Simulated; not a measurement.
# Ba2N, a composed functional: a self-consistent calculation at fixed positions

Program: an electronic-structure code (development build), plane waves with its own PAW datasets. The cell matches entry 8102920 of the Crystallography Open Database, at 1.030 times its volume per atom.

## Input

Lengths are in Å, energies in eV and positions fractional. Keys for the starting density, mixing and convergence are left out.

```yaml
crystal:
  lattice:
    - [2.03439228, 1.17455479, 7.54881226]
    - [-2.03439228, 1.17455479, 7.54881226]
    - [0.0, -2.34910959, 7.54881226]
  atoms:
    - { symbol: Ba, position: [0.26647, 0.26647, 0.26647] }
    - { symbol: Ba, position: [0.73353, 0.73353, 0.73353] }
    - { symbol: "N", position: [0.0, 0.0, 0.0] }
kpoints:
  mp_grid: { grid: [5, 5, 5], shift: [0.5, 0.5, 0.5] }
magnetization:
  spin_polarized: false
scf:
  occupations: { method: gaussian, width: 0.2615 }
  lower_state_search: "off"
hamiltonian:
  pseudopotentials: { kind: paw }
  xc:
    exchange: { pbe: { weight: 1.0, kappa: 1.122, mu: 0.2537 } }
    correlation: pbe
basis:
  ecutwfc: 420
```

## Result

- Free energy: -12368.0334 eV per cell, -4122.6778 eV per atom (its zero depends on the PAW datasets)
- Energy extrapolated to zero smearing: -12367.9972 eV per cell
- Valence electrons: 25
- k-points at the start of the run: 19
- Spin: not polarised

Electrons near each atom are the smooth valence density's integral over a sphere (radii in Å: Ba 1.40, N 1.02). The spheres may overlap, only waves up to 11 Å⁻¹ are summed, and the values aren't ionic charges.

| Atom | Electrons |
|---|---|
| Ba 1 | 7.42 |
| Ba 2 | 7.42 |
| N 3 | 4.63 |

Long-wave Fourier components of the smooth valence density, as its integral over the cell times exp(-iG·r), in electrons:

| h k l | d, Å | Re | Im |
|---|---|---|---|
| 1 1 1 | 7.549 | 9.90 | 0.00 |
| 2 2 2 | 3.774 | -3.53 | 0.00 |
| 0 0 1 | 3.482 | 3.16 | 0.00 |
| 1 0 0 | 3.482 | 3.16 | 0.00 |
| 0 1 0 | 3.482 | 3.16 | 0.00 |
| 1 0 1 | 3.365 | -4.27 | 0.00 |
| 1 1 0 | 3.365 | -4.27 | 0.00 |
| 0 1 1 | 3.365 | -4.27 | 0.00 |
| 1 1 2 | 2.992 | 9.93 | 0.00 |
| 2 1 1 | 2.992 | 9.93 | 0.00 |
| 1 2 1 | 2.992 | 9.93 | 0.00 |
| 2 1 2 | 2.781 | 0.31 | 0.00 |
| 2 2 1 | 2.781 | 0.31 | 0.00 |
| 1 2 2 | 2.781 | 0.31 | 0.00 |

This state isn't known to be the ground state.
